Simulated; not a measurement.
# SrO6GeCuAu, r2SCAN: a self-consistent calculation at fixed positions

Program: an electronic-structure code (development build), plane waves with its own PAW datasets. The cell is a crystal's, with a point defect. It was generated, and needn't be a real material.

## Input

Lengths are in Å, energies in eV and positions fractional. Keys for the starting density, mixing and convergence are left out.

```yaml
crystal:
  lattice:
    - [2.60909, 4.47392, 0.041362]
    - [-2.476149, 4.397167, 0.036117]
    - [0.005595, 0.04772, 5.487189]
  atoms:
    - { symbol: Sr, position: [0.007282, 0.98805, 0.006448] }
    - { symbol: O, position: [0.373392, 0.625794, 0.311043] }
    - { symbol: O, position: [0.99655, 0.395342, 0.308503] }
    - { symbol: O, position: [0.635417, 0.993988, 0.309747] }
    - { symbol: O, position: [0.004891, 0.613586, 0.680977] }
    - { symbol: O, position: [0.624442, 0.377366, 0.686654] }
    - { symbol: O, position: [0.374552, 0.002291, 0.684402] }
    - { symbol: Ge, position: [0.65696, 0.662004, 0.511089] }
    - { symbol: Cu, position: [0.339166, 0.330787, 0.497662] }
    - { symbol: Au, position: [0.311734, 0.330076, 0.073727] }
kpoints:
  mp_grid: { grid: [4, 4, 4], shift: [0.0, 0.5, 0.0] }
magnetization:
  spin_polarized: false
scf:
  occupations: { method: methfessel_paxton, width: 0.0231 }
  lower_state_search: "off"
hamiltonian:
  pseudopotentials: { kind: paw }
  xc: r2scan
total_charge: -1
basis:
  ecutwfc: 500
```

## Result

- Free energy: -31047.6609 eV per cell, -3104.7661 eV per atom (its zero depends on the PAW datasets)
- Energy extrapolated to zero smearing: -31047.6608 eV per cell
- Valence electrons: 99
- k-points at the start of the run: 32
- Spin: not polarised

Electrons near each atom are the smooth valence density's integral over a sphere (radii in Å: Sr 1.40, O 0.95, Ge 1.40, Cu 1.40, Au 1.40). The spheres may overlap, only waves up to 11 Å⁻¹ are summed, and the values aren't ionic charges.

| Atom | Electrons |
|---|---|
| Sr 1 | 8.13 |
| O 2 | 5.78 |
| O 3 | 5.81 |
| O 4 | 5.75 |
| O 5 | 5.69 |
| O 6 | 5.75 |
| O 7 | 5.73 |
| Ge 8 | 14.48 |
| Cu 9 | 20.25 |
| Au 10 | 18.30 |

Long-wave Fourier components of the smooth valence density, as its integral over the cell times exp(-iG·r), in electrons:

| h k l | d, Å | Re | Im |
|---|---|---|---|
| 0 0 1 | 5.487 | -20.1 | -7.11 |
| 1 0 0 | 4.468 | -18.0 | -18.6 |
| 1 1 0 | 4.434 | -20.2 | 16.3 |
| 0 1 0 | 4.354 | -19.5 | -16.8 |
| 1 0 1 | 3.482 | 10.2 | -5.32 |
| 1 1 1 | 3.478 | 17.4 | 8.42 |
| 1 0 -1 | 3.447 | 21.7 | -8.05 |
| 0 1 1 | 3.422 | 9.23 | -3.00 |
| 1 1 -1 | 3.419 | 5.28 | 1.49 |
| 0 1 -1 | 3.399 | 19.0 | -7.83 |
| 0 0 2 | 2.743 | 15.5 | -10.6 |
| 2 1 0 | 2.589 | 23.6 | 3.67 |
| 1 -1 0 | 2.542 | 23.9 | 0.35 |
| 1 2 0 | 2.522 | 25.0 | 3.12 |

This state isn't known to be the ground state.
